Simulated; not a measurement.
# Cd6Er2As6, r2SCAN +U: a self-consistent calculation at fixed positions

Program: an electronic-structure code (development build), plane waves with its own PAW datasets. The cell is a known structure type with other elements put in, at an estimated volume. It was generated, and needn't be a real material.

## Input

Lengths are in Å, energies in eV and positions fractional. Keys for the starting density, mixing and convergence are left out.

```yaml
crystal:
  lattice:
    - [4.350776, 0.0, 0.0]
    - [-2.175388, 3.767884, 0.0]
    - [0.0, 0.0, 21.31727]
  atoms:
    - { symbol: Cd, position: [0.3333, 0.6667, 0.12724] }
    - { symbol: Cd, position: [0.6666, 0.3333, 0.62724] }
    - { symbol: Cd, position: [0.3333, 0.6667, 0.37276] }
    - { symbol: Cd, position: [0.6667, 0.3334, 0.87276] }
    - { symbol: Er, position: [0.0, 0.0, 0.0] }
    - { symbol: Er, position: [0.0, 0.0, 0.5] }
    - { symbol: As, position: [0.3333, 0.6667, 0.57775] }
    - { symbol: As, position: [0.6666, 0.3333, 0.07775] }
    - { symbol: As, position: [0.3333, 0.6667, 0.92225] }
    - { symbol: As, position: [0.6667, 0.3334, 0.42225] }
    - { symbol: Cd, position: [0.3333, 0.6667, 0.75] }
    - { symbol: Cd, position: [0.6666, 0.3333, 0.25] }
    - { symbol: As, position: [0.3333, 0.6667, 0.25] }
    - { symbol: As, position: [0.6666, 0.3333, 0.75] }
kpoints:
  mp_grid: { grid: [5, 5, 1], shift: [0.0, 0.0, 0.0] }
magnetization:
  spin_polarized: false
scf:
  occupations: { method: fermi_dirac }
hamiltonian:
  pseudopotentials: { kind: paw }
  xc: r2scan
  hubbard:
    projectors: all-electron-ortho-atomic
    sites: [{ species: Er, l: f, u_eff: 3.21 }]
basis:
  ecutwfc: 500
```

## Result

- Free energy: -102995.8828 eV per cell, -7356.8488 eV per atom (its zero depends on the PAW datasets)
- Energy extrapolated to zero smearing: -102995.7833 eV per cell
- Valence electrons: 254
- k-points at the start of the run: 13
- Spin: not polarised

Electrons near each atom are the smooth valence density's integral over a sphere (radii in Å: Cd 1.40, Er 1.40, As 1.40). The spheres may overlap, only waves up to 11 Å⁻¹ are summed, and the values aren't ionic charges.

| Atom | Electrons |
|---|---|
| Cd 1 | 18.73 |
| Cd 2 | 18.73 |
| Cd 3 | 18.73 |
| Cd 4 | 18.73 |
| Er 5 | 19.93 |
| Er 6 | 19.93 |
| As 7 | 14.15 |
| As 8 | 14.15 |
| As 9 | 14.15 |
| As 10 | 14.15 |
| Cd 11 | 18.87 |
| Cd 12 | 18.87 |
| As 13 | 14.36 |
| As 14 | 14.36 |

Eigenvalues of the Hubbard occupation matrices (for one spin):

- Er 5 4f: 0.00 0.91 0.98 0.98 1.00 1.00 1.00
- Er 6 4f: 0.00 0.91 0.98 0.98 1.00 1.00 1.00

Long-wave Fourier components of the smooth valence density, as its integral over the cell times exp(-iG·r), in electrons:

| h k l | d, Å | Re | Im |
|---|---|---|---|
| 0 0 2 | 10.659 | 4.90 | 0.00 |
| 0 0 4 | 5.329 | 9.58 | 0.00 |
| 0 1 0 | 3.768 | -47.5 | 0.01 |
| 1 0 0 | 3.768 | -47.5 | -0.02 |
| 1 -1 0 | 3.768 | -47.5 | -0.03 |
| 0 1 1 | 3.710 | 12.6 | 0.00 |
| 0 1 -1 | 3.710 | -12.6 | 0.00 |
| 1 0 1 | 3.710 | -12.6 | 0.00 |
| 1 0 -1 | 3.710 | 12.6 | 0.00 |
| 1 -1 1 | 3.710 | 12.6 | 0.00 |
| 1 -1 -1 | 3.710 | -12.6 | 0.00 |
| 0 0 6 | 3.553 | -58.8 | 0.00 |
| 0 1 2 | 3.552 | 46.2 | -0.01 |
| 0 1 -2 | 3.552 | 46.2 | 0.01 |

This state isn't known to be the ground state.
